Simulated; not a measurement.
# SeNi, PBE0: a self-consistent calculation at fixed positions

Program: an electronic-structure code (development build), plane waves with its own PAW datasets. The cell is a known structure type with other elements put in, at an estimated volume. It was generated, and needn't be a real material.

## Input

Lengths are in Å, energies in eV and positions fractional. Keys for the starting density, mixing and convergence are left out.

```yaml
crystal:
  lattice:
    - [0.0, 2.58439942, 2.58439942]
    - [2.58439942, 0.0, 2.58439942]
    - [2.58439942, 2.58439942, 0.0]
  atoms:
    - { symbol: Se, position: [0.5, 0.5, 0.5] }
    - { symbol: Ni, position: [0.0, 0.0, 0.0], spin: 2.0 }
kpoints:
  mp_grid: { grid: [6, 6, 6], shift: [0, 0, 0] }
magnetization:
  spin_polarized: true
scf:
  occupations: { method: fermi_dirac }
hamiltonian:
  pseudopotentials: { kind: paw }
  xc: pbe0
basis:
  ecutwfc: 420
```

## Result

- Free energy: -11309.1936 eV per cell, -5654.5968 eV per atom (its zero depends on the PAW datasets)
- Energy extrapolated to zero smearing: -11309.1930 eV per cell
- Valence electrons: 34
- k-points at the start of the run: 16
- Spin: collinear
- Total spin moment of the cell: about 2.0 μB

Electrons near each atom are the smooth valence density's integral over a sphere (radii in Å: Se 1.40, Ni 1.38). The spheres may overlap, only waves up to 11 Å⁻¹ are summed, and the values aren't ionic charges. The spin moments are the program's own, from other spheres that don't overlap.

| Atom | Electrons | Spin moment, μB |
|---|---|---|
| Se 1 | 15.22 | 0.24 |
| Ni 2 | 17.16 | 1.64 |

Long-wave Fourier components of the smooth valence density, as the integral over the cell of the density times exp(-iG·r), in electrons:

| h k l | d, Å | Re | Im |
|---|---|---|---|
| 0 1 0 | 2.984 | 2.54 | 0.00 |
| 1 0 0 | 2.984 | 2.54 | 0.00 |
| 0 0 1 | 2.984 | 2.54 | 0.00 |
| 1 1 1 | 2.984 | 2.54 | 0.00 |
| 0 1 1 | 2.584 | 22.2 | 0.00 |
| 1 0 1 | 2.584 | 22.2 | 0.00 |
| 1 1 0 | 2.584 | 22.2 | 0.00 |
| 1 -1 0 | 1.827 | 16.8 | 0.00 |
| 0 1 -1 | 1.827 | 16.8 | 0.00 |
| 1 0 -1 | 1.827 | 16.8 | 0.00 |
| 1 2 1 | 1.827 | 16.8 | 0.00 |
| 2 1 1 | 1.827 | 16.8 | 0.00 |
| 1 1 2 | 1.827 | 16.8 | 0.00 |
| 0 2 1 | 1.558 | 2.39 | 0.00 |

This state isn't known to be the ground state.
